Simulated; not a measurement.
# Zn2Cl2, revPBE: a self-consistent calculation at fixed positions

Program: an electronic-structure code (development build), plane waves with its own PAW datasets. The cell is a known structure type with other elements put in, then strained and with its atoms displaced. It was generated, and needn't be a real material.

## Input

Lengths are in Å, energies in eV and positions fractional. Keys for the starting density, mixing and convergence are left out.

```yaml
crystal:
  lattice:
    - [0.018919, 4.082592, 0.071019]
    - [4.15271, 0.018919, -0.01685]
    - [2.106387, 1.96405, -4.993958]
  atoms:
    - { symbol: Zn, position: [0.074164, 0.101987, 0.791024] }
    - { symbol: Zn, position: [0.862895, 0.930707, 0.196518] }
    - { symbol: Cl, position: [0.332933, 0.32521, 0.284374] }
    - { symbol: Cl, position: [0.648546, 0.628534, 0.647314] }
kpoints:
  mp_grid: { grid: [5, 5, 4], shift: [0.5, 0.0, 0.0] }
magnetization:
  spin_polarized: false
scf:
  occupations: { method: fermi_dirac }
  lower_state_search: "off"
hamiltonian:
  pseudopotentials: { kind: paw }
  xc: revpbe
basis:
  ecutwfc: 420
```

## Result

- Free energy: -8812.2328 eV per cell, -2203.0582 eV per atom (its zero depends on the PAW datasets)
- Energy extrapolated to zero smearing: -8812.2328 eV per cell
- Valence electrons: 38
- k-points at the start of the run: 51
- Spin: not polarised

Electrons near each atom are the smooth valence density's integral over a sphere (radii in Å: Zn 1.40, Cl 1.28). The spheres may overlap, only waves up to 11 Å⁻¹ are summed, and the values aren't ionic charges.

| Atom | Electrons |
|---|---|
| Zn 1 | 11.22 |
| Zn 2 | 11.37 |
| Cl 3 | 6.20 |
| Cl 4 | 6.24 |

Long-wave Fourier components of the smooth valence density, as its integral over the cell times exp(-iG·r), in electrons:

| h k l | d, Å | Re | Im |
|---|---|---|---|
| 0 0 1 | 5.019 | 1.65 | -0.76 |
| 0 1 1 | 3.849 | 9.69 | -2.50 |
| 1 0 0 | 3.827 | 9.55 | 2.62 |
| 0 1 0 | 3.826 | 10.8 | -2.41 |
| 1 0 1 | 3.735 | 10.3 | 2.30 |
| 1 1 1 | 2.924 | 22.6 | 4.98 |
| 1 -1 0 | 2.897 | 22.4 | 4.26 |
| 1 0 -1 | 2.632 | 0.32 | -1.75 |
| 0 1 2 | 2.616 | -1.63 | 3.25 |
| 0 1 -1 | 2.595 | 2.03 | 0.12 |
| 1 1 0 | 2.548 | 3.69 | 0.13 |
| 1 0 2 | 2.544 | 0.37 | 1.27 |
| 1 -1 -1 | 2.543 | 0.38 | 1.45 |
| 0 0 2 | 2.509 | -15.2 | -2.33 |

This state isn't known to be the ground state.
